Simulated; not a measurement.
# Pt4Zn4, r2SCAN: a self-consistent calculation at fixed positions

Program: an electronic-structure code (development build), plane waves with its own PAW datasets. The cell is disordered. It was generated, and needn't be a real material.

## Input

Lengths are in Å, energies in eV and positions fractional. Keys for the starting density, mixing and convergence are left out.

```yaml
crystal:
  lattice:
    - [6.492755, -0.526358, -0.314099]
    - [-0.198093, 4.967116, 0.375786]
    - [0.44394, 1.114816, 4.029439]
  atoms:
    - { symbol: Pt, position: [0.88324, 0.6117, 0.843254] }
    - { symbol: Pt, position: [0.824003, 0.120206, 0.766266] }
    - { symbol: Pt, position: [0.643083, 0.868911, 0.376487] }
    - { symbol: Pt, position: [0.516843, 0.31169, 0.891648] }
    - { symbol: Zn, position: [0.193332, 0.974286, 0.95991] }
    - { symbol: Zn, position: [0.370804, 0.563979, 0.197894] }
    - { symbol: Zn, position: [0.109142, 0.153021, 0.377912] }
    - { symbol: Zn, position: [0.255825, 0.700766, 0.627662] }
kpoints:
  mp_grid: { grid: [3, 4, 5], shift: [0.0, 0.5, 0.0] }
magnetization:
  spin_polarized: false
scf:
  occupations: { method: fermi_dirac, width: 0.0623 }
  lower_state_search: "off"
hamiltonian:
  pseudopotentials: { kind: paw }
  xc: r2scan
basis:
  ecutwfc: 500
```

## Result

- Free energy: -63448.0616 eV per cell, -7931.0077 eV per atom (its zero depends on the PAW datasets)
- Energy extrapolated to zero smearing: -63448.0353 eV per cell
- Valence electrons: 120
- k-points at the start of the run: 30
- Spin: not polarised

Electrons near each atom are the smooth valence density's integral over a sphere (radii in Å: Pt 1.40, Zn 1.40). The spheres may overlap, only waves up to 11 Å⁻¹ are summed, and the values aren't ionic charges.

| Atom | Electrons |
|---|---|
| Pt 1 | 17.15 |
| Pt 2 | 17.37 |
| Pt 3 | 17.09 |
| Pt 4 | 17.25 |
| Zn 5 | 11.73 |
| Zn 6 | 11.84 |
| Zn 7 | 11.61 |
| Zn 8 | 11.72 |

Long-wave Fourier components of the smooth valence density, as its integral over the cell times exp(-iG·r), in electrons:

| h k l | d, Å | Re | Im |
|---|---|---|---|
| 1 0 0 | 6.449 | -2.48 | 3.27 |
| 0 1 0 | 4.653 | 7.17 | 3.60 |
| 1 -1 0 | 4.062 | 5.55 | 5.35 |
| 0 0 1 | 3.951 | 8.31 | 16.9 |
| 0 1 1 | 3.694 | -2.87 | -13.6 |
| 1 1 0 | 3.539 | 13.7 | 4.79 |
| 1 0 1 | 3.503 | -15.6 | 12.3 |
| 1 -1 -1 | 3.256 | -20.6 | -13.6 |
| 1 0 -1 | 3.250 | 10.5 | -12.0 |
| 2 0 0 | 3.224 | -11.0 | 2.27 |
| 1 1 1 | 3.157 | -3.34 | 18.3 |
| 2 -1 0 | 2.850 | -7.99 | -9.02 |
| 2 0 1 | 2.608 | -10.5 | 8.53 |
| 0 1 -1 | 2.607 | -11.5 | -5.42 |

This state isn't known to be the ground state.
